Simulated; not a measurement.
# Ni10Yb2, PBE: a self-consistent calculation at fixed positions

Program: an electronic-structure code (development build), plane waves with its own PAW datasets. The cell matches entry 1537958 of the Crystallography Open Database, at 1.050 times its volume per atom.

## Input

Lengths are in Å, energies in eV and positions fractional. Keys for the starting density, mixing and convergence are left out.

```yaml
crystal:
  lattice:
    - [4.92621369, 0.0, 0.0]
    - [-4.92621369, 8.5324623, 0.0]
    - [0.0, 0.0, 4.02675029]
  atoms:
    - { symbol: Ni, position: [0.5, 0.0, 0.5], spin: 2.0 }
    - { symbol: Ni, position: [0.5, 0.5, 0.5], spin: -2.0 }
    - { symbol: Ni, position: [0.5, 0.25, 0.5], spin: 2.0 }
    - { symbol: Ni, position: [0.5, 0.75, 0.5], spin: -2.0 }
    - { symbol: Ni, position: [0.0, 0.25, 0.5], spin: 2.0 }
    - { symbol: Ni, position: [0.0, 0.75, 0.5], spin: -2.0 }
    - { symbol: Yb, position: [0.0, 0.0, 0.0], spin: 1.0 }
    - { symbol: Yb, position: [0.0, 0.5, 0.0], spin: -1.0 }
    - { symbol: Ni, position: [0.3333, 0.33335, 0.0], spin: 2.0 }
    - { symbol: Ni, position: [0.3333, 0.83335, 0.0], spin: -2.0 }
    - { symbol: Ni, position: [0.6666, 0.16665, 0.0], spin: 2.0 }
    - { symbol: Ni, position: [0.6666, 0.66665, 0.0], spin: -2.0 }
kpoints:
  mp_grid: { grid: [4, 2, 5], shift: [0.0, 0.5, 0.5] }
magnetization:
  spin_polarized: true
scf:
  occupations: { method: methfessel_paxton, width: 0.0846 }
hamiltonian:
  pseudopotentials: { kind: paw }
  xc: pbe
basis:
  ecutwfc: 420
```

## Result

- Free energy: -85989.5641 eV per cell, -7165.7970 eV per atom (its zero depends on the PAW datasets)
- Energy extrapolated to zero smearing: -85989.5646 eV per cell
- Valence electrons: 228
- k-points at the start of the run: 12
- Spin: collinear

Electrons near each atom are the smooth valence density's integral over a sphere (radii in Å: Ni 1.38, Yb 1.40). The spheres may overlap, only waves up to 11 Å⁻¹ are summed, and the values aren't ionic charges. The spin moments are the program's own, from other spheres that don't overlap.

| Atom | Electrons | Spin moment, μB |
|---|---|---|
| Ni 1 | 17.81 | -0.44 |
| Ni 2 | 17.81 | -0.44 |
| Ni 3 | 17.80 | -0.48 |
| Ni 4 | 17.80 | -0.48 |
| Ni 5 | 17.80 | -0.48 |
| Ni 6 | 17.80 | -0.48 |
| Yb 7 | 22.07 | -0.28 |
| Yb 8 | 22.07 | -0.28 |
| Ni 9 | 17.80 | -0.39 |
| Ni 10 | 17.80 | -0.39 |
| Ni 11 | 17.80 | -0.39 |
| Ni 12 | 17.80 | -0.39 |

Long-wave Fourier components of the smooth valence density, as its integral over the cell times exp(-iG·r), in electrons:

| h k l | d, Å | Re | Im |
|---|---|---|---|
| 0 2 0 | 4.266 | -23.3 | 0.00 |
| 1 0 0 | 4.266 | -23.3 | -0.01 |
| 1 -2 0 | 4.266 | -23.3 | -0.01 |
| 0 0 1 | 4.027 | 7.57 | 0.00 |
| 0 2 1 | 2.928 | 32.3 | 0.00 |
| 0 2 -1 | 2.928 | 32.3 | 0.00 |
| 1 0 1 | 2.928 | 32.3 | -0.01 |
| 1 0 -1 | 2.928 | 32.3 | -0.01 |
| 1 -2 1 | 2.928 | 32.3 | -0.01 |
| 1 -2 -1 | 2.928 | 32.3 | -0.01 |
| 1 2 0 | 2.463 | 52.9 | 0.02 |
| 1 -4 0 | 2.463 | 52.9 | 0.02 |
| 2 -2 0 | 2.463 | 52.9 | 0.03 |
| 0 4 0 | 2.133 | 69.2 | 0.00 |

This state isn't known to be the ground state.
